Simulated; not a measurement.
# Ge6Lu6Ir4, PBE: a self-consistent calculation at fixed positions

Program: an electronic-structure code (development build), plane waves with its own PAW datasets. The cell is strained, with displaced atoms. It was generated, and needn't be a real material.

## Input

Lengths are in Å, energies in eV and positions fractional. Keys for the starting density, mixing and convergence are left out.

```yaml
crystal:
  lattice:
    - [4.269856, 0.016017, 0.020097]
    - [2.115792, -5.012551, 0.027095]
    - [-0.065918, 0.0468, -13.858099]
  atoms:
    - { symbol: Ge, position: [0.844953, 0.299807, 0.748848] }
    - { symbol: Ge, position: [0.15193, 0.688977, 0.252905] }
    - { symbol: Lu, position: [0.418595, 0.177091, 0.895501] }
    - { symbol: Lu, position: [0.581331, 0.840737, 0.387444] }
    - { symbol: Lu, position: [0.575381, 0.829039, 0.106283] }
    - { symbol: Lu, position: [0.416966, 0.169517, 0.613592] }
    - { symbol: Ir, position: [0.69869, 0.595635, 0.90082] }
    - { symbol: Ir, position: [0.300757, 0.404733, 0.401124] }
    - { symbol: Ir, position: [0.300179, 0.405135, 0.100722] }
    - { symbol: Ir, position: [0.69398, 0.606916, 0.600759] }
    - { symbol: Ge, position: [0.128141, 0.746051, 0.96517] }
    - { symbol: Ge, position: [0.871112, 0.247216, 0.4639] }
    - { symbol: Ge, position: [0.880023, 0.2386, 0.036252] }
    - { symbol: Ge, position: [0.125186, 0.742297, 0.534452] }
    - { symbol: Lu, position: [0.143732, 0.709763, 0.750485] }
    - { symbol: Lu, position: [0.861285, 0.284643, 0.246001] }
kpoints:
  mp_grid: { grid: [5, 4, 2], shift: [0.0, 0.5, 0.5] }
magnetization:
  spin_polarized: false
scf:
  occupations: { method: fermi_dirac }
  lower_state_search: "off"
hamiltonian:
  pseudopotentials: { kind: paw }
  xc: pbe
basis:
  ecutwfc: 420
```

## Result

- Free energy: -161919.3425 eV per cell, -10119.9589 eV per atom (its zero depends on the PAW datasets)
- Energy extrapolated to zero smearing: -161919.2303 eV per cell
- Valence electrons: 302
- k-points at the start of the run: 20
- Spin: not polarised

Electrons near each atom are the smooth valence density's integral over a sphere (radii in Å: Ge 1.40, Lu 1.40, Ir 1.40). The spheres may overlap, only waves up to 11 Å⁻¹ are summed, and the values aren't ionic charges.

| Atom | Electrons |
|---|---|
| Ge 1 | 13.26 |
| Ge 2 | 13.29 |
| Lu 3 | 22.99 |
| Lu 4 | 22.96 |
| Lu 5 | 22.99 |
| Lu 6 | 22.98 |
| Ir 7 | 16.25 |
| Ir 8 | 16.29 |
| Ir 9 | 16.27 |
| Ir 10 | 16.25 |
| Ge 11 | 13.45 |
| Ge 12 | 13.35 |
| Ge 13 | 13.41 |
| Ge 14 | 13.42 |
| Lu 15 | 22.91 |
| Lu 16 | 22.92 |

Long-wave Fourier components of the smooth valence density, as its integral over the cell times exp(-iG·r), in electrons:

| h k l | d, Å | Re | Im |
|---|---|---|---|
| 0 0 1 | 13.857 | 1.81 | -0.31 |
| 0 0 2 | 6.929 | 11.9 | -1.07 |
| 0 1 0 | 5.020 | -22.0 | -0.65 |
| 0 1 -1 | 4.731 | 0.38 | 0.22 |
| 0 1 1 | 4.710 | -1.79 | -2.26 |
| 0 0 3 | 4.619 | 4.35 | -0.57 |
| 0 1 -2 | 4.079 | 12.4 | 0.55 |
| 0 1 2 | 4.052 | 11.4 | 0.40 |
| 1 0 0 | 3.940 | -16.2 | -1.49 |
| 1 1 0 | 3.918 | -12.6 | 2.74 |
| 1 0 -1 | 3.796 | -16.2 | 0.40 |
| 1 0 1 | 3.784 | 15.0 | -1.16 |
| 1 1 -1 | 3.782 | 19.5 | -2.11 |
| 1 1 1 | 3.759 | -17.1 | -1.10 |

This state isn't known to be the ground state.
